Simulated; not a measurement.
# BCl3, PBEsol: a self-consistent calculation at fixed positions

Program: an electronic-structure code (development build), plane waves with its own PAW datasets. The system is an isolated atom, molecule or cluster in a periodic box.

## Input

Lengths are in Å, energies in eV and positions fractional. Keys for the starting density, mixing and convergence are left out.

```yaml
crystal:
  lattice:
    - [12.77835, 0.0, 0.0]
    - [0.0, 12.893813, 0.0]
    - [0.0, 0.0, 11.661226]
  atoms:
    - { symbol: B, position: [0.466737408, 0.502155672, 0.490215325] }
    - { symbol: Cl, position: [0.604850592, 0.497212455, 0.494234185] }
    - { symbol: Cl, position: [0.396115368, 0.608389146, 0.433003996] }
    - { symbol: Cl, position: [0.395149408, 0.391610854, 0.566996004] }
kpoints:
  mp_grid: { grid: [1, 1, 1], shift: [0.0, 0.0, 0.0] }
magnetization:
  spin_polarized: false
scf:
  occupations: { method: gaussian, width: 0.0431 }
  lower_state_search: "off"
hamiltonian:
  pseudopotentials: { kind: paw }
  xc: pbesol
basis:
  ecutwfc: 420
```

## Result

- Free energy: -3338.3994 eV per cell, -834.5998 eV per atom (its zero depends on the PAW datasets)
- Energy extrapolated to zero smearing: -3338.3994 eV per cell
- Valence electrons: 24
- k-points at the start of the run: 1
- Spin: not polarised

Electrons near each atom are the smooth valence density's integral over a sphere (radii in Å: B 1.15, Cl 1.28). The spheres may overlap, only waves up to 11 Å⁻¹ are summed, and the values aren't ionic charges.

| Atom | Electrons |
|---|---|
| B 1 | 3.14 |
| Cl 2 | 6.30 |
| Cl 3 | 6.29 |
| Cl 4 | 6.20 |

Long-wave Fourier components of the smooth valence density, as its integral over the cell times exp(-iG·r), in electrons:

| h k l | d, Å | Re | Im |
|---|---|---|---|
| 0 1 0 | 12.894 | -20.0 | -0.13 |
| 1 0 0 | 12.778 | -18.7 | -4.69 |
| 0 0 1 | 11.661 | -21.6 | -0.38 |
| 1 1 0 | 9.076 | 15.7 | 2.84 |
| 1 -1 0 | 9.076 | 15.7 | 2.69 |
| 0 1 1 | 8.649 | 21.5 | 0.48 |
| 0 1 -1 | 8.649 | 14.8 | -0.24 |
| 1 0 1 | 8.614 | 17.1 | 4.11 |
| 1 0 -1 | 8.614 | 16.8 | 3.46 |
| 1 1 1 | 7.162 | -16.9 | -4.41 |
| 1 1 -1 | 7.162 | -11.6 | 0.03 |
| 1 -1 1 | 7.162 | -11.8 | -0.45 |
| 1 -1 -1 | 7.162 | -16.6 | -3.65 |
| 0 2 0 | 6.447 | 10.8 | 0.19 |

This state isn't known to be the ground state.
